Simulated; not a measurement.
# ScCr, PBE: a self-consistent calculation at fixed positions

Program: an electronic-structure code (development build), plane waves with its own PAW datasets. The system is an isolated atom, molecule or cluster in a periodic box.

## Input

Lengths are in Å, energies in eV and positions fractional. Keys for the starting density, mixing and convergence are left out.

```yaml
crystal:
  lattice:
    - [11.848847, 0.0, 0.0]
    - [0.0, 11.638405, 0.0]
    - [0.0, 0.0, 9.241598]
  atoms:
    - { symbol: Sc, position: [0.808074, 0.889754, 0.08897] }
    - { symbol: Cr, position: [0.986511, 0.096314, 0.130813] }
kpoints:
  mp_grid: { grid: [1, 1, 1], shift: [0.0, 0.0, 0.0] }
magnetization:
  spin_polarized: false
scf:
  occupations: { method: fermi_dirac }
  lower_state_search: "off"
hamiltonian:
  pseudopotentials: { kind: paw }
  xc: pbe
basis:
  ecutwfc: 420
```

## Result

- Free energy: -5502.4947 eV per cell, -2751.2473 eV per atom (its zero depends on the PAW datasets)
- Energy extrapolated to zero smearing: -5502.0609 eV per cell
- Valence electrons: 25
- k-points at the start of the run: 1
- Spin: not polarised

Electrons near each atom are the smooth valence density's integral over a sphere (radii in Å: Sc 1.40, Cr 1.40). The spheres may overlap, only waves up to 11 Å⁻¹ are summed, and the values aren't ionic charges.

| Atom | Electrons |
|---|---|
| Sc 1 | 9.22 |
| Cr 2 | 12.65 |

Long-wave Fourier components of the smooth valence density, as its integral over the cell times exp(-iG·r), in electrons:

| h k l | d, Å | Re | Im |
|---|---|---|---|
| 1 0 0 | 11.849 | 17.3 | 10.9 |
| 0 1 0 | 11.638 | 19.2 | -1.13 |
| 0 0 1 | 9.242 | 17.5 | -15.0 |
| 1 1 0 | 8.303 | 8.41 | 2.91 |
| 1 -1 0 | 8.303 | 18.7 | 13.2 |
| 1 0 1 | 7.287 | 17.2 | -2.89 |
| 1 0 -1 | 7.287 | 6.09 | 19.6 |
| 0 1 1 | 7.237 | 11.4 | -11.5 |
| 0 1 -1 | 7.237 | 15.6 | 11.9 |
| 1 1 1 | 6.176 | 5.17 | -3.27 |
| 1 1 -1 | 6.176 | 4.86 | 9.65 |
| 1 -1 1 | 6.176 | 21.5 | -2.06 |
| 1 -1 -1 | 6.176 | 5.12 | 20.5 |
| 2 0 0 | 5.924 | 5.49 | 8.28 |

This state isn't known to be the ground state.
